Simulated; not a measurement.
# Se8Sm4Ni4, r2SCAN: a self-consistent calculation at fixed positions

Program: an electronic-structure code (development build), plane waves with its own PAW datasets. The cell is a known structure type with other elements put in, at an estimated volume. It was generated, and needn't be a real material.

## Input

Lengths are in Å, energies in eV and positions fractional. Keys for the starting density, mixing and convergence are left out.

```yaml
crystal:
  lattice:
    - [6.574364, 0.0, 0.0]
    - [0.0, 7.221185, 0.0]
    - [-1.000535, 0.0, 6.814299]
  atoms:
    - { symbol: Se, position: [0.57828, 0.27193, 0.0003] }
    - { symbol: Se, position: [0.42172, 0.77193, 0.4997] }
    - { symbol: Se, position: [0.42172, 0.72807, 0.9997] }
    - { symbol: Se, position: [0.57828, 0.22807, 0.5003] }
    - { symbol: Sm, position: [0.30683, 0.05142, 0.19725] }
    - { symbol: Sm, position: [0.69317, 0.55142, 0.30275] }
    - { symbol: Sm, position: [0.69317, 0.94858, 0.80275] }
    - { symbol: Sm, position: [0.30683, 0.44858, 0.69725] }
    - { symbol: Se, position: [0.08924, 0.38443, 0.28228] }
    - { symbol: Se, position: [0.91076, 0.88443, 0.21772] }
    - { symbol: Se, position: [0.91076, 0.61557, 0.71772] }
    - { symbol: Se, position: [0.08924, 0.11557, 0.78228] }
    - { symbol: Ni, position: [0.08809, 0.65574, 0.06171] }
    - { symbol: Ni, position: [0.91191, 0.15574, 0.43829] }
    - { symbol: Ni, position: [0.91191, 0.34426, 0.93829] }
    - { symbol: Ni, position: [0.08809, 0.84426, 0.56171] }
kpoints:
  mp_grid: { grid: [3, 3, 3], shift: [0.0, 0.0, 0.5] }
magnetization:
  spin_polarized: false
scf:
  occupations: { method: fermi_dirac }
  lower_state_search: standard
hamiltonian:
  pseudopotentials: { kind: paw }
  xc: r2scan
basis:
  ecutwfc: 500
```

## Result

- Free energy: -100238.8443 eV per cell, -6264.9278 eV per atom (its zero depends on the PAW datasets)
- Energy extrapolated to zero smearing: -100238.3748 eV per cell
- Valence electrons: 264
- k-points at the start of the run: 10
- Spin: not polarised

Electrons near each atom are the smooth valence density's integral over a sphere (radii in Å: Se 1.40, Sm 1.40, Ni 1.38). The spheres may overlap, only waves up to 11 Å⁻¹ are summed, and the values aren't ionic charges.

| Atom | Electrons |
|---|---|
| Se 1 | 15.29 |
| Se 2 | 15.29 |
| Se 3 | 15.29 |
| Se 4 | 15.29 |
| Sm 5 | 13.69 |
| Sm 6 | 13.69 |
| Sm 7 | 13.69 |
| Sm 8 | 13.69 |
| Se 9 | 15.26 |
| Se 10 | 15.26 |
| Se 11 | 15.26 |
| Se 12 | 15.26 |
| Ni 13 | 17.67 |
| Ni 14 | 17.67 |
| Ni 15 | 17.67 |
| Ni 16 | 17.67 |

Long-wave Fourier components of the smooth valence density, as its integral over the cell times exp(-iG·r), in electrons:

| h k l | d, Å | Re | Im |
|---|---|---|---|
| 1 0 0 | 6.505 | 36.0 | 0.00 |
| 0 1 1 | 4.956 | -17.4 | 0.00 |
| 0 1 -1 | 4.956 | -17.4 | 0.00 |
| 1 1 0 | 4.833 | 19.9 | 0.00 |
| 1 -1 0 | 4.833 | -19.9 | 0.00 |
| 1 1 -1 | 4.160 | -8.42 | 0.00 |
| 1 -1 -1 | 4.160 | -8.42 | 0.00 |
| 1 1 1 | 3.756 | -27.6 | 0.00 |
| 1 -1 1 | 3.756 | -27.6 | 0.00 |
| 0 2 0 | 3.611 | -31.1 | 0.00 |
| 0 0 2 | 3.407 | 14.5 | 0.00 |
| 2 0 0 | 3.252 | 42.6 | 0.00 |
| 1 0 -2 | 3.216 | 0.80 | 0.00 |
| 0 2 1 | 3.190 | 3.61 | 0.00 |

This state isn't known to be the ground state.
